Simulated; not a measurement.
# S4In2Mg, PBE: a self-consistent calculation at fixed positions

Program: an electronic-structure code (development build), plane waves with its own PAW datasets. The cell is a known structure type with other elements put in, then strained and with its atoms displaced. It was generated, and needn't be a real material.

## Input

Lengths are in Å, energies in eV and positions fractional. Keys for the starting density, mixing and convergence are left out.

```yaml
crystal:
  lattice:
    - [0.125183, 5.809913, 0.004395]
    - [5.561848, 0.125183, 0.024198]
    - [2.819321, 2.963154, -5.430083]
  atoms:
    - { symbol: S, position: [0.341455, 0.396461, 0.742321] }
    - { symbol: S, position: [0.608086, 0.09988, 0.275468] }
    - { symbol: S, position: [0.898524, 0.876444, 0.738352] }
    - { symbol: S, position: [0.15312, 0.622201, 0.252224] }
    - { symbol: In, position: [0.771868, 0.246505, 0.479929] }
    - { symbol: Mg, position: [0.010416, 0.00092, 0.992285] }
    - { symbol: In, position: [0.49241, 0.475714, 0.005619] }
kpoints:
  mp_grid: { grid: [4, 4, 4], shift: [0.0, 0.5, 0.0] }
magnetization:
  spin_polarized: false
scf:
  occupations: { method: fermi_dirac }
  lower_state_search: "off"
hamiltonian:
  pseudopotentials: { kind: paw }
  xc: pbe
basis:
  ecutwfc: 420
```

## Result

- Free energy: -16732.9160 eV per cell, -2390.4166 eV per atom (its zero depends on the PAW datasets)
- Energy extrapolated to zero smearing: -16732.9160 eV per cell
- Valence electrons: 60
- k-points at the start of the run: 32
- Spin: not polarised

Electrons near each atom are the smooth valence density's integral over a sphere (radii in Å: S 1.32, In 1.40, Mg 1.40). The spheres may overlap, only waves up to 11 Å⁻¹ are summed, and the values aren't ionic charges.

| Atom | Electrons |
|---|---|
| S 1 | 5.29 |
| S 2 | 5.40 |
| S 3 | 5.34 |
| S 4 | 5.41 |
| In 5 | 11.53 |
| Mg 6 | 9.09 |
| In 7 | 11.56 |

Long-wave Fourier components of the smooth valence density, as its integral over the cell times exp(-iG·r), in electrons:

| h k l | d, Å | Re | Im |
|---|---|---|---|
| 0 0 1 | 5.444 | 7.27 | -1.19 |
| 1 0 0 | 5.126 | -0.20 | 7.12 |
| 1 0 1 | 5.120 | -1.37 | -8.90 |
| 0 1 0 | 4.968 | -1.41 | -10.9 |
| 0 1 1 | 4.933 | -3.71 | 8.76 |
| 1 1 1 | 4.106 | 7.69 | 0.82 |
| 1 -1 0 | 3.929 | 7.62 | 1.73 |
| 1 1 0 | 3.290 | 23.3 | 12.4 |
| 1 1 2 | 3.267 | 23.0 | -9.88 |
| 1 -1 1 | 3.194 | 23.3 | 10.1 |
| 1 -1 -1 | 3.178 | 22.7 | -15.0 |
| 1 0 -1 | 3.079 | -2.42 | -10.3 |
| 1 0 2 | 3.076 | -2.05 | 8.34 |
| 0 1 -1 | 3.051 | 0.03 | 6.20 |

This state isn't known to be the ground state.
